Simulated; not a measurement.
# Au4Y6, PBE: a self-consistent calculation at fixed positions

Program: an electronic-structure code (development build), plane waves with its own PAW datasets. The cell is strained, with displaced atoms. It was generated, and needn't be a real material.

## Input

Lengths are in Å, energies in eV and positions fractional. Keys for the starting density, mixing and convergence are left out.

```yaml
crystal:
  lattice:
    - [7.585216, -0.227012, 0.258482]
    - [-0.227012, 8.218525, 0.007378]
    - [0.125312, 0.003577, 3.695032]
  atoms:
    - { symbol: Au, position: [0.668089, 0.141021, 0.01214] }
    - { symbol: Au, position: [0.905307, 0.626304, 0.012102] }
    - { symbol: Au, position: [0.375663, 0.885066, 0.053894] }
    - { symbol: Au, position: [0.141872, 0.380278, 0.064916] }
    - { symbol: "Y", position: [0.001914, 0.027077, 0.952674] }
    - { symbol: "Y", position: [0.529135, 0.523541, 0.916045] }
    - { symbol: "Y", position: [0.204261, 0.688516, 0.470955] }
    - { symbol: "Y", position: [0.362662, 0.164942, 0.448233] }
    - { symbol: "Y", position: [0.855534, 0.350943, 0.529209] }
    - { symbol: "Y", position: [0.676148, 0.819932, 0.558114] }
kpoints:
  mp_grid: { grid: [3, 3, 5], shift: [0.0, 0.5, 0.0] }
magnetization:
  spin_polarized: false
scf:
  occupations: { method: fermi_dirac, width: 0.0255 }
  lower_state_search: "off"
hamiltonian:
  pseudopotentials: { kind: paw }
  xc: pbe
basis:
  ecutwfc: 420
```

## Result

- Free energy: -75694.1029 eV per cell, -7569.4103 eV per atom (its zero depends on the PAW datasets)
- Energy extrapolated to zero smearing: -75694.0930 eV per cell
- Valence electrons: 142
- k-points at the start of the run: 23
- Spin: not polarised

Electrons near each atom are the smooth valence density's integral over a sphere (radii in Å: Au 1.40, Y 1.40). The spheres may overlap, only waves up to 11 Å⁻¹ are summed, and the values aren't ionic charges.

| Atom | Electrons |
|---|---|
| Au 1 | 18.05 |
| Au 2 | 18.02 |
| Au 3 | 18.13 |
| Au 4 | 18.01 |
| Y 5 | 8.95 |
| Y 6 | 8.99 |
| Y 7 | 9.09 |
| Y 8 | 8.98 |
| Y 9 | 9.08 |
| Y 10 | 8.98 |

Long-wave Fourier components of the smooth valence density, as its integral over the cell times exp(-iG·r), in electrons:

| h k l | d, Å | Re | Im |
|---|---|---|---|
| 0 1 0 | 8.208 | -1.25 | -0.07 |
| 1 0 0 | 7.563 | 2.71 | 0.39 |
| 1 -1 0 | 5.729 | -26.5 | 2.85 |
| 1 1 0 | 5.409 | -18.8 | -1.55 |
| 0 2 0 | 4.104 | -2.15 | -3.24 |
| 2 0 0 | 3.781 | -4.27 | 2.84 |
| 1 -2 0 | 3.698 | -20.0 | 0.32 |
| 0 0 1 | 3.689 | 39.6 | -6.86 |
| 1 2 0 | 3.523 | 23.3 | -3.78 |
| 2 -1 0 | 3.512 | 12.6 | -0.12 |
| 1 0 1 | 3.408 | -6.79 | 0.77 |
| 0 1 1 | 3.371 | -2.02 | -2.94 |
| 2 1 0 | 3.362 | -21.3 | 8.61 |
| 0 1 -1 | 3.358 | 3.13 | -0.98 |

This state isn't known to be the ground state.
